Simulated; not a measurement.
# ErS2Rb, a composed functional: a self-consistent calculation at fixed positions

Program: an electronic-structure code (development build), plane waves with its own PAW datasets. The cell is a known structure type with other elements put in, at an estimated volume. It was generated, and needn't be a real material.

## Input

Lengths are in Å, energies in eV and positions fractional. Keys for the starting density, mixing and convergence are left out.

```yaml
crystal:
  lattice:
    - [4.17884, 0.0, 0.0]
    - [-2.08942, 3.618988, 0.0]
    - [-2.08942, 1.206329, 7.556097]
  atoms:
    - { symbol: Er, position: [0.5, 0.5, 0.5], spin: 3.0 }
    - { symbol: S, position: [0.2329, 0.7671, 0.6987], spin: 0.0 }
    - { symbol: S, position: [0.7671, 0.2329, 0.3013], spin: 0.0 }
    - { symbol: Rb, position: [0.0, 0.0, 0.0], spin: 0.0 }
kpoints:
  mp_grid: { grid: [3, 3, 1], shift: [0, 0, 0] }
magnetization:
  spin_polarized: true
scf:
  occupations: { method: cold, width: 0.1339 }
hamiltonian:
  pseudopotentials: { kind: paw }
  xc: { preset: r2scan0, exx: 0.315 }
basis:
  ecutwfc: 500
```

## Result

The hybrid ran on the mesh above. Its free energy and density were then corrected to a 5×5×3 mesh, by adding the change that an r2SCAN run showed between the two meshes.

- Free energy: -17192.0069 eV per cell, -4298.0017 eV per atom (its zero depends on the PAW datasets)
- Valence electrons: 43
- k-points at the start of the run: 4
- Spin: collinear
- Total spin moment of the cell: about 3.0 μB

Electrons near each atom are the smooth valence density's integral over a sphere (radii in Å: Er 1.40, S 1.32, Rb 1.40). The spheres may overlap, only waves up to 11 Å⁻¹ are summed, and the values aren't ionic charges. The spin moments are the program's own, from other spheres that don't overlap.

| Atom | Electrons | Spin moment, μB |
|---|---|---|
| Er 1 | 19.56 | 3.01 |
| S 2 | 5.38 | -0.01 |
| S 3 | 5.38 | -0.01 |
| Rb 4 | 7.48 | 0.00 |

Long-wave Fourier components of the smooth valence density, as its integral over the cell times exp(-iG·r), in electrons:

| h k l | d, Å | Re | Im |
|---|---|---|---|
| 0 0 1 | 7.556 | -15.8 | 0.00 |
| 0 0 2 | 3.778 | 15.6 | 0.00 |
| 1 0 0 | 3.574 | -9.90 | 0.00 |
| 1 -1 -1 | 3.574 | -9.89 | 0.00 |
| 0 1 0 | 3.574 | -9.90 | 0.00 |
| 1 0 -1 | 3.447 | 13.8 | 0.00 |
| 0 1 1 | 3.447 | 13.8 | 0.00 |
| 1 -1 0 | 3.447 | 13.8 | 0.00 |
| 1 0 1 | 3.050 | 23.8 | 0.00 |
| 0 1 -1 | 3.050 | 23.8 | 0.00 |
| 1 -1 -2 | 3.050 | 23.8 | 0.00 |
| 1 0 -2 | 2.828 | -7.44 | 0.00 |
| 1 -1 1 | 2.828 | -7.44 | 0.00 |
| 0 1 2 | 2.828 | -7.44 | 0.00 |

This state isn't known to be the ground state. A hybrid can settle in a wrong state on a partly filled d or f shell, so these values are doubtful.
